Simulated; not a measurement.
# CuB2Ru3, RPBE: a self-consistent calculation at fixed positions

Program: an electronic-structure code (development build), plane waves with its own PAW datasets. The cell is a known structure type with other elements put in, at an estimated volume. It was generated, and needn't be a real material.

## Input

Lengths are in Å, energies in eV and positions fractional. Keys for the starting density, mixing and convergence are left out.

```yaml
crystal:
  lattice:
    - [2.574012, 4.458318, 0.0]
    - [-2.574012, 4.458318, 0.0]
    - [0.0, 0.0, 2.834529]
  atoms:
    - { symbol: Cu, position: [0.0, 0.0, 0.0] }
    - { symbol: B, position: [0.3333, 0.3334, 0.0] }
    - { symbol: B, position: [0.6666, 0.6667, 0.0] }
    - { symbol: Ru, position: [0.5, 0.5, 0.5] }
    - { symbol: Ru, position: [0.5, 0.0, 0.5] }
    - { symbol: Ru, position: [0.0, 0.5, 0.5] }
kpoints:
  mp_grid: { grid: [4, 4, 6], shift: [0.0, 0.0, 0.5] }
magnetization:
  spin_polarized: false
scf:
  occupations: { method: fermi_dirac }
  lower_state_search: "off"
hamiltonian:
  pseudopotentials: { kind: paw }
  xc: rpbe
basis:
  ecutwfc: 420
```

## Result

- Free energy: -24599.5983 eV per cell, -4099.9331 eV per atom (its zero depends on the PAW datasets)
- Energy extrapolated to zero smearing: -24599.4727 eV per cell
- Valence electrons: 73
- k-points at the start of the run: 21
- Spin: not polarised

Electrons near each atom are the smooth valence density's integral over a sphere (radii in Å: Cu 1.40, B 1.15, Ru 1.40). The spheres may overlap, only waves up to 11 Å⁻¹ are summed, and the values aren't ionic charges.

| Atom | Electrons |
|---|---|
| Cu 1 | 18.31 |
| B 2 | 3.77 |
| B 3 | 3.77 |
| Ru 4 | 15.95 |
| Ru 5 | 15.95 |
| Ru 6 | 15.95 |

Long-wave Fourier components of the smooth valence density, as its integral over the cell times exp(-iG·r), in electrons:

| h k l | d, Å | Re | Im |
|---|---|---|---|
| 0 1 0 | 4.458 | 1.99 | 0.00 |
| 1 0 0 | 4.458 | 1.99 | 0.00 |
| 1 1 0 | 4.458 | 1.99 | 0.00 |
| 0 0 1 | 2.834 | -10.6 | 0.00 |
| 1 -1 0 | 2.574 | 7.31 | 0.00 |
| 1 2 0 | 2.574 | 7.31 | 0.00 |
| 2 1 0 | 2.574 | 7.31 | 0.00 |
| 0 1 1 | 2.392 | 19.5 | 0.00 |
| 0 1 -1 | 2.392 | 19.5 | 0.00 |
| 1 0 1 | 2.392 | 19.5 | 0.00 |
| 1 0 -1 | 2.392 | 19.5 | 0.00 |
| 1 1 1 | 2.392 | 19.5 | 0.00 |
| 1 1 -1 | 2.392 | 19.5 | 0.00 |
| 0 2 0 | 2.229 | 32.1 | 0.00 |

This state isn't known to be the ground state.
